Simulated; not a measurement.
# Dy4InGe4Ni2, a composed functional: a self-consistent calculation at fixed positions

Program: an electronic-structure code (development build), plane waves with its own PAW datasets. The cell is a slab in vacuum. It was generated, and needn't be a real material.

## Input

Lengths are in Å, energies in eV and positions fractional. Keys for the starting density, mixing and convergence are left out.

```yaml
crystal:
  lattice:
    - [9.710254, 0.0, 0.0]
    - [1.648333, 6.600067, 0.0]
    - [0.0, 0.0, 19.65502884]
  atoms:
    - { symbol: Dy, position: [0.649857, 0.445816, 0.50426285] }
    - { symbol: Dy, position: [0.140626, 0.623317, 0.4324593] }
    - { symbol: Dy, position: [0.572107, 0.979996, 0.47507306] }
    - { symbol: Dy, position: [0.220231, 0.085626, 0.4600576] }
    - { symbol: In, position: [0.891383, 0.031786, 0.46987005] }
    - { symbol: Ge, position: [0.11535, 0.803393, 0.55949422] }
    - { symbol: Ge, position: [0.379486, 0.347222, 0.53656667] }
    - { symbol: Ge, position: [0.977082, 0.386263, 0.50364511] }
    - { symbol: Ge, position: [0.821464, 0.684245, 0.43963871] }
    - { symbol: Ni, position: [0.138594, 0.459361, 0.5675407] }
    - { symbol: Ni, position: [0.360838, 0.707854, 0.52265995] }
kpoints:
  mp_grid: { grid: [2, 3, 1], shift: [0.5, 0.5, 0.0] }
magnetization:
  spin_polarized: false
scf:
  occupations: { method: fermi_dirac }
  lower_state_search: "off"
hamiltonian:
  pseudopotentials: { kind: paw }
  xc: { exchange: { rpw86: 0.78, slater: 0.22 }, correlation: pbe }
efield:
  axis: 3
  dipole_correction: true
  amplitude: -0.046
basis:
  ecutwfc: 420
```

## Result

- Free energy: -76800.9145 eV per cell, -6981.9013 eV per atom (its zero depends on the PAW datasets)
- Energy extrapolated to zero smearing: -76799.3085 eV per cell
- Valence electrons: 185
- k-points at the start of the run: 3
- Spin: not polarised

Electrons near each atom are the smooth valence density's integral over a sphere (radii in Å: Dy 1.40, In 1.40, Ge 1.40, Ni 1.38). The spheres may overlap, only waves up to 11 Å⁻¹ are summed, and the values aren't ionic charges.

| Atom | Electrons |
|---|---|
| Dy 1 | 17.87 |
| Dy 2 | 17.95 |
| Dy 3 | 17.89 |
| Dy 4 | 17.93 |
| In 5 | 11.53 |
| Ge 6 | 12.91 |
| Ge 7 | 12.96 |
| Ge 8 | 13.17 |
| Ge 9 | 12.97 |
| Ni 10 | 17.74 |
| Ni 11 | 17.50 |

Long-wave Fourier components of the smooth valence density, as its integral over the cell times exp(-iG·r), in electrons:

| h k l | d, Å | Re | Im |
|---|---|---|---|
| 0 0 1 | 19.655 | -176 | -4.55 |
| 0 0 2 | 9.828 | 151 | 8.05 |
| 1 0 0 | 9.421 | 16.4 | -32.6 |
| 1 0 1 | 8.495 | -4.21 | 27.0 |
| 1 0 -1 | 8.495 | -22.5 | 32.1 |
| 1 0 2 | 6.801 | -11.6 | -16.3 |
| 1 0 -2 | 6.801 | 22.0 | -25.8 |
| 0 1 0 | 6.600 | -24.1 | 14.4 |
| 0 0 3 | 6.552 | -115 | -9.90 |
| 0 1 1 | 6.257 | 26.8 | -21.8 |
| 0 1 -1 | 6.257 | 17.1 | -2.85 |
| 1 1 0 | 6.151 | -6.85 | 14.1 |
| 1 1 1 | 5.870 | 2.95 | -4.79 |
| 1 1 -1 | 5.870 | 8.06 | -17.8 |

This state isn't known to be the ground state.
